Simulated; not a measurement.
# TiBi2, PBE0: a self-consistent calculation at fixed positions

Program: an electronic-structure code (development build), plane waves with its own PAW datasets. The cell is a known structure type with other elements put in, at an estimated volume. It was generated, and needn't be a real material.

## Input

Lengths are in Å, energies in eV and positions fractional. Keys for the starting density, mixing and convergence are left out.

```yaml
crystal:
  lattice:
    - [4.0282629, 0.0, 0.0]
    - [-2.01413095, 3.48858105, 0.0]
    - [0.0, 0.0, 5.95024492]
  atoms:
    - { symbol: Ti, position: [0.0, 0.0, 0.0], spin: 1.0 }
    - { symbol: Bi, position: [0.3333, 0.6667, 0.2] }
    - { symbol: Bi, position: [0.6667, 0.3333, 0.8] }
kpoints:
  mp_grid: { grid: [3, 3, 2], shift: [0, 0, 0] }
magnetization:
  spin_polarized: true
scf:
  occupations: { method: fermi_dirac, width: 0.0247 }
hamiltonian:
  pseudopotentials: { kind: paw }
  xc: pbe0
basis:
  ecutwfc: 420
```

## Result

The hybrid ran on the mesh above. Its free energy and density were then corrected to a 5×5×3 mesh, by adding the change that a PBE run showed between the two meshes.

- Free energy: -27291.8885 eV per cell, -9097.2962 eV per atom (its zero depends on the PAW datasets)
- Valence electrons: 42
- k-points at the start of the run: 8
- Spin: collinear, with every site's spin moment under 0.01 μB

Electrons near each atom are the smooth valence density's integral over a sphere (radii in Å: Ti 1.40, Bi 1.40). The spheres may overlap, only waves up to 11 Å⁻¹ are summed, and the values aren't ionic charges.

| Atom | Electrons |
|---|---|
| Ti 1 | 11.33 |
| Bi 2 | 13.11 |
| Bi 3 | 13.11 |

Long-wave Fourier components of the smooth valence density, as the integral over the cell of the density times exp(-iG·r), in electrons:

| h k l | d, Å | Re | Im |
|---|---|---|---|
| 0 0 1 | 5.950 | 18.0 | 0.00 |
| 0 1 0 | 3.489 | -0.99 | 0.00 |
| 1 0 0 | 3.489 | -0.99 | 0.00 |
| 1 -1 0 | 3.489 | -1.00 | 0.00 |
| 0 1 1 | 3.010 | 17.8 | 0.00 |
| 0 1 -1 | 3.010 | -8.23 | 0.00 |
| 1 0 1 | 3.010 | -8.23 | 0.00 |
| 1 0 -1 | 3.010 | 17.8 | 0.00 |
| 1 -1 1 | 3.010 | 17.8 | 0.00 |
| 1 -1 -1 | 3.010 | -8.23 | 0.00 |
| 0 0 2 | 2.975 | -5.53 | 0.00 |
| 0 1 2 | 2.264 | 15.6 | 0.00 |
| 0 1 -2 | 2.264 | 4.45 | 0.00 |
| 1 0 2 | 2.264 | 4.45 | 0.00 |

This state isn't known to be the ground state.
